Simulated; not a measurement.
# Sc2Pt6, PBEsol: a self-consistent calculation at fixed positions

Program: an electronic-structure code (development build), plane waves with its own PAW datasets. The cell is strained, with displaced atoms. It was generated, and needn't be a real material.

## Input

Lengths are in Å, energies in eV and positions fractional. Keys for the starting density, mixing and convergence are left out.

```yaml
crystal:
  lattice:
    - [4.103748, -0.005106, -3.986155]
    - [0.080172, 3.988575, 0.085278]
    - [4.071534, 0.16545, 3.953941]
  atoms:
    - { symbol: Sc, position: [0.950583, 0.035294, 0.972521] }
    - { symbol: Sc, position: [0.495623, 0.961038, 0.476692] }
    - { symbol: Pt, position: [0.248596, 0.564032, 0.781197] }
    - { symbol: Pt, position: [0.714858, 0.525999, 0.276351] }
    - { symbol: Pt, position: [0.962896, 0.064152, 0.480825] }
    - { symbol: Pt, position: [0.470219, 0.030458, 0.004935] }
    - { symbol: Pt, position: [0.298802, 0.534411, 0.238387] }
    - { symbol: Pt, position: [0.762889, 0.476865, 0.764687] }
kpoints:
  mp_grid: { grid: [3, 5, 3], shift: [0.0, 0.5, 0.5] }
magnetization:
  spin_polarized: false
scf:
  occupations: { method: fermi_dirac }
  lower_state_search: "off"
hamiltonian:
  pseudopotentials: { kind: paw }
  xc: pbesol
basis:
  ecutwfc: 420
```

## Result

- Free energy: -78530.7563 eV per cell, -9816.3445 eV per atom (its zero depends on the PAW datasets)
- Energy extrapolated to zero smearing: -78530.6563 eV per cell
- Valence electrons: 130
- k-points at the start of the run: 23
- Spin: not polarised

Electrons near each atom are the smooth valence density's integral over a sphere (radii in Å: Sc 1.40, Pt 1.40). The spheres may overlap, only waves up to 11 Å⁻¹ are summed, and the values aren't ionic charges.

| Atom | Electrons |
|---|---|
| Sc 1 | 9.95 |
| Sc 2 | 10.06 |
| Pt 3 | 17.06 |
| Pt 4 | 17.31 |
| Pt 5 | 17.04 |
| Pt 6 | 17.23 |
| Pt 7 | 17.31 |
| Pt 8 | 17.17 |

Long-wave Fourier components of the smooth valence density, as its integral over the cell times exp(-iG·r), in electrons:

| h k l | d, Å | Re | Im |
|---|---|---|---|
| 1 0 0 | 5.719 | -7.26 | 3.55 |
| 0 0 1 | 5.666 | 3.03 | -2.20 |
| 1 0 1 | 4.085 | -11.0 | 2.02 |
| 0 1 0 | 3.983 | -11.2 | 0.77 |
| 1 0 -1 | 3.967 | -10.6 | -16.8 |
| 0 1 1 | 3.352 | 0.20 | -1.01 |
| 1 -1 0 | 3.273 | -4.19 | 7.72 |
| 1 1 0 | 3.264 | 11.8 | -5.53 |
| 0 1 -1 | 3.172 | -2.72 | 0.59 |
| 1 1 1 | 2.911 | -8.70 | 7.15 |
| 1 -1 -1 | 2.873 | -10.4 | 5.12 |
| 2 0 0 | 2.859 | -8.54 | 15.3 |
| 0 0 2 | 2.833 | -7.80 | 13.4 |
| 1 -1 1 | 2.797 | -6.52 | -14.8 |

This state isn't known to be the ground state.
